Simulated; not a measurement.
# CSiNH7, r2SCAN: a self-consistent calculation at fixed positions

Program: an electronic-structure code (development build), plane waves with its own PAW datasets. The system is an isolated atom, molecule or cluster in a periodic box.

## Input

Lengths are in Å, energies in eV and positions fractional. Keys for the starting density, mixing and convergence are left out.

```yaml
crystal:
  lattice:
    - [12.067451, 0.0, 0.0]
    - [0.0, 11.586055, 0.0]
    - [0.0, 0.0, 11.525378]
  atoms:
    - { symbol: C, position: [0.504925264, 0.549958688, 0.451624524] }
    - { symbol: Si, position: [0.574286992, 0.454089546, 0.562301238] }
    - { symbol: "N", position: [0.382295298, 0.533805721, 0.463663585] }
    - { symbol: H, position: [0.528058429, 0.527655012, 0.365836273] }
    - { symbol: H, position: [0.523928911, 0.636079654, 0.471775426] }
    - { symbol: H, position: [0.49525894, 0.403701363, 0.634163727] }
    - { symbol: H, position: [0.636515687, 0.363920346, 0.498842882] }
    - { symbol: H, position: [0.650597187, 0.518902219, 0.625468381] }
    - { symbol: H, position: [0.361175555, 0.574098355, 0.539198329] }
    - { symbol: H, position: [0.349402813, 0.584247751, 0.403928488] }
kpoints:
  mp_grid: { grid: [1, 1, 1], shift: [0.0, 0.0, 0.0] }
magnetization:
  spin_polarized: false
scf:
  occupations: { method: gaussian, width: 0.0142 }
  lower_state_search: "off"
hamiltonian:
  pseudopotentials: { kind: paw }
  xc: r2scan
basis:
  ecutwfc: 500
```

## Result

- Free energy: -1387.3916 eV per cell, -138.7392 eV per atom (its zero depends on the PAW datasets)
- Energy extrapolated to zero smearing: -1387.3916 eV per cell
- Valence electrons: 20
- k-points at the start of the run: 1
- Spin: not polarised

Electrons near each atom are the smooth valence density's integral over a sphere (radii in Å: C 1.06, Si 1.40, N 1.02, H 0.66). The spheres may overlap, only waves up to 11 Å⁻¹ are summed, and the values aren't ionic charges.

| Atom | Electrons |
|---|---|
| C 1 | 4.65 |
| Si 2 | 4.34 |
| N 3 | 5.47 |
| H 4 | 0.92 |
| H 5 | 0.94 |
| H 6 | 0.79 |
| H 7 | 0.74 |
| H 8 | 0.79 |
| H 9 | 0.97 |
| H 10 | 1.04 |

Long-wave Fourier components of the smooth valence density, as its integral over the cell times exp(-iG·r), in electrons:

| h k l | d, Å | Re | Im |
|---|---|---|---|
| 1 0 0 | 12.068 | -16.0 | -1.22 |
| 0 1 0 | 11.586 | -17.7 | 1.64 |
| 0 0 1 | 11.525 | -17.5 | -0.65 |
| 1 1 0 | 8.358 | 16.1 | 0.01 |
| 1 -1 0 | 8.358 | 12.2 | 2.82 |
| 1 0 1 | 8.335 | 12.1 | 2.13 |
| 1 0 -1 | 8.335 | 15.9 | 0.77 |
| 0 1 1 | 8.171 | 17.1 | -0.96 |
| 0 1 -1 | 8.171 | 13.8 | -2.32 |
| 1 1 1 | 6.766 | -13.8 | -1.06 |
| 1 1 -1 | 6.766 | -14.5 | 0.68 |
| 1 -1 1 | 6.766 | -7.23 | -3.64 |
| 1 -1 -1 | 6.766 | -13.8 | -2.52 |
| 2 0 0 | 6.034 | 7.31 | 1.39 |

This state isn't known to be the ground state.
